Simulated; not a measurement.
# Cr, r2SCAN0: a self-consistent calculation at fixed positions

Program: an electronic-structure code (development build), plane waves with its own PAW datasets. The cell is a known structure type with other elements put in, at an estimated volume. It was generated, and needn't be a real material.

## Input

Lengths are in Å, energies in eV and positions fractional. Keys for the starting density, mixing and convergence are left out.

```yaml
crystal:
  lattice:
    - [-1.5004, 1.5004, 1.5004]
    - [1.5004, -1.5004, 1.5004]
    - [1.5004, 1.5004, -1.5004]
  atoms:
    - { symbol: Cr, position: [0.0, 0.0, 0.0] }
kpoints:
  mp_grid: { grid: [5, 5, 5], shift: [0, 0, 0] }
magnetization:
  spin_polarized: false
scf:
  occupations: { method: fermi_dirac }
hamiltonian:
  pseudopotentials: { kind: paw }
  xc: r2scan0
basis:
  ecutwfc: 500
```

## Result

The hybrid ran on the mesh above. Its free energy and density were then corrected to a 8×8×8 mesh, by adding the change that an r2SCAN run showed between the two meshes.

- Free energy: -3379.2031 eV per cell, -3379.2031 eV per atom (its zero depends on the PAW datasets)
- Valence electrons: 14
- k-points at the start of the run: 10
- Spin: not polarised

Electrons near each atom are the smooth valence density's integral over a sphere (radii in Å: Cr 1.40). The spheres may overlap, only waves up to 11 Å⁻¹ are summed, and the values aren't ionic charges.

| Atom | Electrons |
|---|---|
| Cr 1 | 13.50 |

Long-wave Fourier components of the smooth valence density, as its integral over the cell times exp(-iG·r), in electrons:

| h k l | d, Å | Re | Im |
|---|---|---|---|
| 0 0 1 | 2.122 | 6.88 | 0.00 |
| 0 1 0 | 2.122 | 6.88 | 0.00 |
| 0 1 -1 | 2.122 | 6.88 | 0.00 |
| 1 0 0 | 2.122 | 6.88 | 0.00 |
| 1 0 -1 | 2.122 | 6.88 | 0.00 |
| 1 -1 0 | 2.122 | 6.88 | 0.00 |
| 1 1 -1 | 1.500 | 4.34 | 0.00 |
| 1 -1 1 | 1.500 | 4.34 | 0.00 |
| 1 -1 -1 | 1.500 | 4.34 | 0.00 |
| 0 1 1 | 1.225 | 3.00 | 0.00 |
| 0 1 -2 | 1.225 | 3.00 | 0.00 |
| 0 2 -1 | 1.225 | 3.00 | 0.00 |
| 1 0 1 | 1.225 | 3.00 | 0.00 |
| 1 0 -2 | 1.225 | 3.00 | 0.00 |

This state isn't known to be the ground state.
